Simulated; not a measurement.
# Br4Cu4Se4Hg4, a composed functional: a self-consistent calculation at fixed positions

Program: an electronic-structure code (development build), plane waves with its own PAW datasets. The cell is a slab in vacuum. It was generated, and needn't be a real material.

## Input

Lengths are in Å, energies in eV and positions fractional. Keys for the starting density, mixing and convergence are left out.

```yaml
crystal:
  lattice:
    - [9.259355, 0.0, 0.0]
    - [-0.030112, 10.201544, 0.0]
    - [0.0, 0.0, 19.76552717]
  atoms:
    - { symbol: Br, position: [0.475729, 0.235856, 0.5496168] }
    - { symbol: Br, position: [0.554861, 0.76912, 0.56995835] }
    - { symbol: Cu, position: [0.233771, 0.094664, 0.54254641] }
    - { symbol: Cu, position: [0.230873, 0.392923, 0.54334676] }
    - { symbol: Cu, position: [0.800185, 0.615518, 0.54640065] }
    - { symbol: Cu, position: [0.790444, 0.88137, 0.55235902] }
    - { symbol: Br, position: [0.035202, 0.249853, 0.5565275] }
    - { symbol: Br, position: [0.000103, 0.745516, 0.53203093] }
    - { symbol: Se, position: [0.755998, 0.015574, 0.43111905] }
    - { symbol: Se, position: [0.748841, 0.472155, 0.44414267] }
    - { symbol: Se, position: [0.225646, 0.478686, 0.45386998] }
    - { symbol: Se, position: [0.272458, 0.964872, 0.43030459] }
    - { symbol: Hg, position: [0.811838, 0.215252, 0.44150883] }
    - { symbol: Hg, position: [0.203623, 0.769586, 0.44194363] }
    - { symbol: Hg, position: [0.527971, 0.998289, 0.43004165] }
    - { symbol: Hg, position: [0.531025, 0.453032, 0.43253505] }
kpoints:
  mp_grid: { grid: [2, 2, 1], shift: [0.5, 0.0, 0.0] }
magnetization:
  spin_polarized: false
scf:
  occupations: { method: cold, width: 0.1526 }
  lower_state_search: "off"
hamiltonian:
  pseudopotentials: { kind: paw }
  xc:
    exchange: { pbe: { weight: 1.0, kappa: 0.494, mu: 0.2204 } }
    correlation: pbe
efield:
  axis: 3
  dipole_correction: true
basis:
  ecutwfc: 420
```

## Result

- Free energy: -114619.6082 eV per cell, -7163.7255 eV per atom (its zero depends on the PAW datasets)
- Energy extrapolated to zero smearing: -114619.6082 eV per cell
- Valence electrons: 248
- k-points at the start of the run: 2
- Spin: not polarised

Electrons near each atom are the smooth valence density's integral over a sphere (radii in Å: Br 1.40, Cu 1.40, Se 1.40, Hg 1.40). The spheres may overlap, only waves up to 11 Å⁻¹ are summed, and the values aren't ionic charges.

| Atom | Electrons |
|---|---|
| Br 1 | 6.01 |
| Br 2 | 6.01 |
| Cu 3 | 18.18 |
| Cu 4 | 18.90 |
| Cu 5 | 18.30 |
| Cu 6 | 18.24 |
| Br 7 | 6.11 |
| Br 8 | 6.18 |
| Se 9 | 15.95 |
| Se 10 | 15.66 |
| Se 11 | 15.27 |
| Se 12 | 15.61 |
| Hg 13 | 18.83 |
| Hg 14 | 18.86 |
| Hg 15 | 18.94 |
| Hg 16 | 18.92 |

Long-wave Fourier components of the smooth valence density, as the integral over the cell of the density times exp(-iG·r), in electrons:

| h k l | d, Å | Re | Im |
|---|---|---|---|
| 0 0 1 | 19.765 | -230 | -23.5 |
| 0 1 0 | 10.201 | 8.87 | -5.00 |
| 0 0 2 | 9.883 | 179 | 40.1 |
| 1 0 0 | 9.259 | -9.32 | 5.07 |
| 0 1 1 | 9.065 | -11.0 | -0.13 |
| 0 1 -1 | 9.065 | -2.32 | 9.78 |
| 1 0 1 | 8.385 | 9.21 | 10.2 |
| 1 0 -1 | 8.385 | 4.42 | -17.6 |
| 0 1 2 | 7.098 | 8.35 | 3.69 |
| 0 1 -2 | 7.098 | -6.90 | -12.3 |
| 1 -1 0 | 6.866 | 4.00 | -6.37 |
| 1 1 0 | 6.846 | -13.4 | 8.40 |
| 1 0 2 | 6.757 | -4.55 | -24.8 |
| 1 0 -2 | 6.757 | 4.04 | 24.8 |

This state isn't known to be the ground state.
